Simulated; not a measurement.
# Th, r2SCAN: a self-consistent calculation at fixed positions

Program: an electronic-structure code (development build), plane waves with its own PAW datasets. The cell is a known structure type with other elements put in, at an estimated volume. It was generated, and needn't be a real material.

## Input

Lengths are in Å, energies in eV and positions fractional. Keys for the starting density, mixing and convergence are left out.

```yaml
crystal:
  lattice:
    - [0.0, 2.614727, 2.614727]
    - [2.614727, 0.0, 2.614727]
    - [2.614727, 2.614727, 0.0]
  atoms:
    - { symbol: Th, position: [0.0, 0.0, 0.0] }
kpoints:
  mp_grid: { grid: [6, 6, 6], shift: [0.0, 0.0, 0.0] }
magnetization:
  spin_polarized: false
scf:
  occupations: { method: fermi_dirac }
  lower_state_search: "off"
hamiltonian:
  pseudopotentials: { kind: paw }
  xc: r2scan
basis:
  ecutwfc: 500
```

## Result

- Free energy: -13244.5904 eV per cell, -13244.5904 eV per atom (its zero depends on the PAW datasets)
- Energy extrapolated to zero smearing: -13244.5723 eV per cell
- Valence electrons: 12
- k-points at the start of the run: 16
- Spin: not polarised

Electrons near each atom are the smooth valence density's integral over a sphere (radii in Å: Th 1.40). The spheres may overlap, only waves up to 11 Å⁻¹ are summed, and the values aren't ionic charges.

| Atom | Electrons |
|---|---|
| Th 1 | 8.53 |

Long-wave Fourier components of the smooth valence density, as its integral over the cell times exp(-iG·r), in electrons:

| h k l | d, Å | Re | Im |
|---|---|---|---|
| 0 0 1 | 3.019 | 3.75 | 0.00 |
| 0 1 0 | 3.019 | 3.75 | 0.00 |
| 1 0 0 | 3.019 | 3.75 | 0.00 |
| 1 1 1 | 3.019 | 3.75 | 0.00 |
| 0 1 1 | 2.615 | 2.69 | 0.00 |
| 1 0 1 | 2.615 | 2.69 | 0.00 |
| 1 1 0 | 2.615 | 2.69 | 0.00 |
| 0 1 -1 | 1.849 | 0.68 | 0.00 |
| 1 0 -1 | 1.849 | 0.68 | 0.00 |
| 1 1 2 | 1.849 | 0.68 | 0.00 |
| 1 2 1 | 1.849 | 0.68 | 0.00 |
| 1 -1 0 | 1.849 | 0.68 | 0.00 |
| 2 1 1 | 1.849 | 0.68 | 0.00 |
| 0 1 2 | 1.577 | -0.06 | 0.00 |

This state isn't known to be the ground state.
